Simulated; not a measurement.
# POS2CH3, CAM-B3LYP: a self-consistent calculation at fixed positions

Program: an electronic-structure code (development build), plane waves with its own PAW datasets. The system is an isolated atom, molecule or cluster in a periodic box.

## Input

Lengths are in Å, energies in eV and positions fractional. Keys for the starting density, mixing and convergence are left out.

```yaml
crystal:
  lattice:
    - [14.674577, 0.0, 0.0]
    - [0.0, 14.640029, 0.0]
    - [0.0, 0.0, 16.361129]
  atoms:
    - { symbol: P, position: [0.480295251, 0.594109918, 0.562007747] }
    - { symbol: O, position: [0.404934506, 0.506040667, 0.532207742] }
    - { symbol: S, position: [0.417702507, 0.500286884, 0.427316853] }
    - { symbol: C, position: [0.53480901, 0.476887486, 0.424503399] }
    - { symbol: S, position: [0.595065494, 0.545406283, 0.497297644] }
    - { symbol: H, position: [0.50153206, 0.554881449, 0.636807306] }
    - { symbol: H, position: [0.560741555, 0.489922346, 0.363192694] }
    - { symbol: H, position: [0.547352222, 0.405890082, 0.438738426] }
kpoints:
  mp_grid: { grid: [1, 1, 1], shift: [0, 0, 0] }
magnetization:
  spin_polarized: false
scf:
  occupations: { method: fermi_dirac, width: 0.0724 }
hamiltonian:
  pseudopotentials: { kind: paw }
  xc: cam_b3lyp
basis:
  ecutwfc: 420
```

## Result

- Free energy: -3440.2494 eV per cell, -430.0312 eV per atom (its zero depends on the PAW datasets)
- Valence electrons: 30
- k-points at the start of the run: 1
- Spin: not polarised

Electrons near each atom are the smooth valence density's integral over a sphere (radii in Å: P 1.39, O 0.95, S 1.32, C 1.06, H 0.66). The spheres may overlap, only waves up to 11 Å⁻¹ are summed, and the values aren't ionic charges.

| Atom | Electrons |
|---|---|
| P 1 | 5.20 |
| O 2 | 5.75 |
| S 3 | 5.81 |
| C 4 | 4.52 |
| S 5 | 5.65 |
| H 6 | 0.79 |
| H 7 | 0.87 |
| H 8 | 0.89 |

Long-wave Fourier components of the smooth valence density, as its integral over the cell times exp(-iG·r), in electrons:

| h k l | d, Å | Re | Im |
|---|---|---|---|
| 0 0 1 | 16.361 | -27.1 | -1.76 |
| 1 0 0 | 14.675 | -26.0 | -2.11 |
| 0 1 0 | 14.640 | -27.8 | 3.71 |
| 1 0 1 | 10.924 | 23.8 | 3.40 |
| 1 0 -1 | 10.924 | 22.9 | 0.41 |
| 0 1 1 | 10.910 | 23.4 | -1.45 |
| 0 1 -1 | 10.910 | 26.7 | -5.35 |
| 1 1 0 | 10.364 | 23.8 | -1.12 |
| 1 -1 0 | 10.364 | 24.2 | 5.39 |
| 1 1 1 | 8.755 | -20.1 | -0.62 |
| 1 1 -1 | 8.755 | -22.5 | 2.66 |
| 1 -1 1 | 8.755 | -23.8 | -6.65 |
| 1 -1 -1 | 8.755 | -19.8 | -3.17 |
| 0 0 2 | 8.181 | 19.7 | 2.72 |

This state isn't known to be the ground state.
